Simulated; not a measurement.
# RuAu, PBE with spin-orbit coupling: a self-consistent calculation at fixed positions

Program: an electronic-structure code (development build), plane waves with its own PAW datasets. The cell is a known structure type with other elements put in, at an estimated volume. It was generated, and needn't be a real material.

## Input

Lengths are in Å, energies in eV and positions fractional. Keys for the starting density, mixing and convergence are left out.

```yaml
crystal:
  lattice:
    - [3.30854355, 0.0, 0.0]
    - [0.0, 3.30854355, 0.0]
    - [0.0, 0.0, 3.30854355]
  atoms:
    - { symbol: Ru, position: [0.0, 0.0, 0.0], spin: 2, spin_axis: [0.0, 0.0, 1.0] }
    - { symbol: Au, position: [0.5, 0.5, 0.5] }
kpoints:
  mp_grid: { grid: [5, 5, 5], shift: [0.5, 0.5, 0.5] }
magnetization:
  noncollinear: true
  spin_orbit: true
scf:
  occupations: { method: fermi_dirac }
hamiltonian:
  pseudopotentials: { kind: paw_fr }
  xc: pbe
basis:
  ecutwfc: 420
```

## Result

- Free energy: -19065.6578 eV per cell, -9532.8289 eV per atom (its zero depends on the PAW datasets)
- Energy extrapolated to zero smearing: -19065.6076 eV per cell
- Valence electrons: 35
- k-points at the start of the run: 18
- Spin: spinor wavefunctions, with every site's spin moment under 0.01 μB

Electrons near each atom are the smooth valence density's integral over a sphere (radii in Å: Ru 1.40, Au 1.40). The spheres may overlap, only waves up to 11 Å⁻¹ are summed, and the values aren't ionic charges.

| Atom | Electrons |
|---|---|
| Ru 1 | 14.71 |
| Au 2 | 17.80 |

Long-wave Fourier components of the smooth valence density, as its integral over the cell times exp(-iG·r), in electrons:

| h k l | d, Å | Re | Im |
|---|---|---|---|
| 0 0 1 | 3.308 | -2.23 | 0.00 |
| 0 1 0 | 3.308 | -2.23 | 0.00 |
| 1 0 0 | 3.308 | -2.23 | 0.00 |
| 0 1 1 | 2.340 | 16.1 | 0.00 |
| 0 1 -1 | 2.340 | 16.1 | 0.00 |
| 1 0 1 | 2.340 | 16.1 | 0.00 |
| 1 0 -1 | 2.340 | 16.1 | 0.00 |
| 1 1 0 | 2.340 | 16.1 | 0.00 |
| 1 -1 0 | 2.340 | 16.1 | 0.00 |
| 1 1 1 | 1.910 | -1.13 | 0.00 |
| 1 1 -1 | 1.910 | -1.13 | 0.00 |
| 1 -1 1 | 1.910 | -1.13 | 0.00 |
| 1 -1 -1 | 1.910 | -1.13 | 0.00 |
| 0 0 2 | 1.654 | 8.88 | 0.00 |

This state isn't known to be the ground state.
